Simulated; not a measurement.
# Ba2CaTeO6, r2SCAN: a self-consistent calculation at fixed positions

Program: an electronic-structure code (development build), plane waves with its own PAW datasets. The cell is a known structure type with other elements put in, at an estimated volume, with no exact symmetry. It was generated, and needn't be a real material.

## Input

Lengths are in Å, energies in eV and positions fractional. Keys for the starting density, mixing and convergence are left out.

```yaml
crystal:
  lattice:
    - [0.06174733, 4.25493587, 4.20761177]
    - [4.26679856, 0.0465671, 4.22279199]
    - [4.28979007, 4.2931076, 0.02357559]
  atoms:
    - { symbol: Ba, position: [0.222472, 0.23831, 0.229224] }
    - { symbol: Ba, position: [0.791842, 0.766316, 0.704176] }
    - { symbol: Ca, position: [0.99342, 0.95936, 0.038759] }
    - { symbol: Te, position: [0.512454, 0.519996, 0.47195] }
    - { symbol: O, position: [0.675002, 0.280276, 0.297224] }
    - { symbol: O, position: [0.27672, 0.692597, 0.293622] }
    - { symbol: O, position: [0.284035, 0.742001, 0.736209] }
    - { symbol: O, position: [0.730476, 0.265301, 0.695515] }
    - { symbol: O, position: [0.248011, 0.228941, 0.739222] }
    - { symbol: O, position: [0.706107, 0.7364, 0.295599] }
kpoints:
  mp_grid: { grid: [4, 4, 4], shift: [0.0, 0.0, 0.0] }
magnetization:
  spin_polarized: false
scf:
  occupations: { method: tetrahedron }
  lower_state_search: "off"
hamiltonian:
  pseudopotentials: { kind: paw }
  xc: r2scan
basis:
  ecutwfc: 500
```

## Result

- Free energy: -24164.1317 eV per cell, -2416.4132 eV per atom (its zero depends on the PAW datasets)
- Valence electrons: 82
- k-points at the start of the run: 36
- Spin: not polarised

Electrons near each atom are the smooth valence density's integral over a sphere (radii in Å: Ba 1.40, Ca 1.40, Te 1.40, O 0.95). The spheres may overlap, only waves up to 11 Å⁻¹ are summed, and the values aren't ionic charges.

| Atom | Electrons |
|---|---|
| Ba 1 | 7.34 |
| Ba 2 | 7.36 |
| Ca 3 | 8.75 |
| Te 4 | 15.99 |
| O 5 | 5.86 |
| O 6 | 5.89 |
| O 7 | 5.68 |
| O 8 | 5.77 |
| O 9 | 5.62 |
| O 10 | 5.95 |

Long-wave Fourier components of the smooth valence density, as its integral over the cell times exp(-iG·r), in electrons:

| h k l | d, Å | Re | Im |
|---|---|---|---|
| 1 1 1 | 4.939 | -8.85 | -0.05 |
| 0 0 1 | 4.902 | -13.1 | -3.62 |
| 0 1 0 | 4.868 | -7.24 | 3.05 |
| 1 0 0 | 4.845 | -8.64 | 0.36 |
| 1 0 1 | 4.250 | 19.3 | -1.62 |
| 0 1 1 | 4.247 | 18.7 | 2.06 |
| 1 1 0 | 4.203 | 18.2 | -0.54 |
| 1 1 2 | 3.034 | 13.3 | 2.95 |
| 1 2 1 | 3.001 | 11.7 | 2.46 |
| 2 1 1 | 2.991 | 12.0 | -2.71 |
| 0 1 -1 | 2.986 | 12.6 | -3.88 |
| 1 -1 0 | 2.975 | 13.8 | -0.96 |
| 1 0 -1 | 2.974 | 13.3 | -6.86 |
| 1 2 2 | 2.580 | 0.01 | -0.36 |

This state isn't known to be the ground state.
